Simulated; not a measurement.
# I2Zn2O8H2, PBE: a self-consistent calculation at fixed positions

Program: an electronic-structure code (development build), plane waves with its own PAW datasets. The cell is a slab in vacuum. It was generated, and needn't be a real material.

## Input

Lengths are in Å, energies in eV and positions fractional. Keys for the starting density, mixing and convergence are left out.

```yaml
crystal:
  lattice:
    - [6.133602, 0.0, 0.0]
    - [0.008543, 6.262041, 0.0]
    - [0.0, 0.0, 12.783742]
  atoms:
    - { symbol: I, position: [0.426136, 0.643738, 0.04345] }
    - { symbol: I, position: [0.77146, 0.148719, 0.176981] }
    - { symbol: Zn, position: [0.256436, 0.892932, 0.278125] }
    - { symbol: Zn, position: [0.255978, 0.393552, 0.274821] }
    - { symbol: O, position: [0.13516, 0.645009, 0.019395] }
    - { symbol: O, position: [0.942561, 0.149037, 0.059497] }
    - { symbol: O, position: [0.441021, 0.425969, 0.132305] }
    - { symbol: O, position: [0.905285, 0.932867, 0.240316] }
    - { symbol: O, position: [0.607548, 0.424746, 0.317149] }
    - { symbol: O, position: [0.762637, 0.926015, 0.087783] }
    - { symbol: O, position: [0.349459, 0.144913, 0.191307] }
    - { symbol: O, position: [0.052577, 0.641823, 0.251626] }
    - { symbol: H, position: [0.454642, 0.135798, 0.134464] }
    - { symbol: H, position: [0.892134, 0.64047, 0.246506] }
kpoints:
  mp_grid: { grid: [3, 3, 1], shift: [0.0, 0.5, 0.0] }
magnetization:
  spin_polarized: false
scf:
  occupations: { method: fermi_dirac }
  lower_state_search: "off"
hamiltonian:
  pseudopotentials: { kind: paw }
  xc: pbe
basis:
  ecutwfc: 420
```

## Result

- Free energy: -26211.6061 eV per cell, -1872.2576 eV per atom (its zero depends on the PAW datasets)
- Energy extrapolated to zero smearing: -26211.5153 eV per cell
- Valence electrons: 108
- k-points at the start of the run: 5
- Spin: not polarised

Electrons near each atom are the smooth valence density's integral over a sphere (radii in Å: I 1.40, Zn 1.40, O 0.95, H 0.66). The spheres may overlap, only waves up to 11 Å⁻¹ are summed, and the values aren't ionic charges.

| Atom | Electrons |
|---|---|
| I 1 | 15.76 |
| I 2 | 16.22 |
| Zn 3 | 11.07 |
| Zn 4 | 11.30 |
| O 5 | 5.61 |
| O 6 | 5.58 |
| O 7 | 5.79 |
| O 8 | 5.76 |
| O 9 | 5.34 |
| O 10 | 5.65 |
| O 11 | 5.84 |
| O 12 | 5.78 |
| H 13 | 1.06 |
| H 14 | 0.97 |

Long-wave Fourier components of the smooth valence density, as its integral over the cell times exp(-iG·r), in electrons:

| h k l | d, Å | Re | Im |
|---|---|---|---|
| 0 0 1 | 12.784 | 40.2 | -76.7 |
| 0 0 2 | 6.392 | -25.1 | -28.9 |
| 0 1 0 | 6.262 | -0.79 | -0.57 |
| 1 0 0 | 6.134 | -5.35 | -11.4 |
| 0 1 1 | 5.624 | -8.62 | 0.70 |
| 0 1 -1 | 5.624 | 8.11 | 10.1 |
| 1 0 1 | 5.530 | -12.7 | 2.26 |
| 1 0 -1 | 5.530 | 2.45 | 0.33 |
| 0 1 2 | 4.473 | -16.4 | 5.67 |
| 0 1 -2 | 4.473 | -3.34 | 24.5 |
| 1 0 2 | 4.426 | 3.93 | 9.30 |
| 1 0 -2 | 4.426 | -18.0 | 1.57 |
| 1 1 0 | 4.385 | 29.2 | 20.7 |
| 1 -1 0 | 4.379 | 1.73 | 16.7 |

This state isn't known to be the ground state.
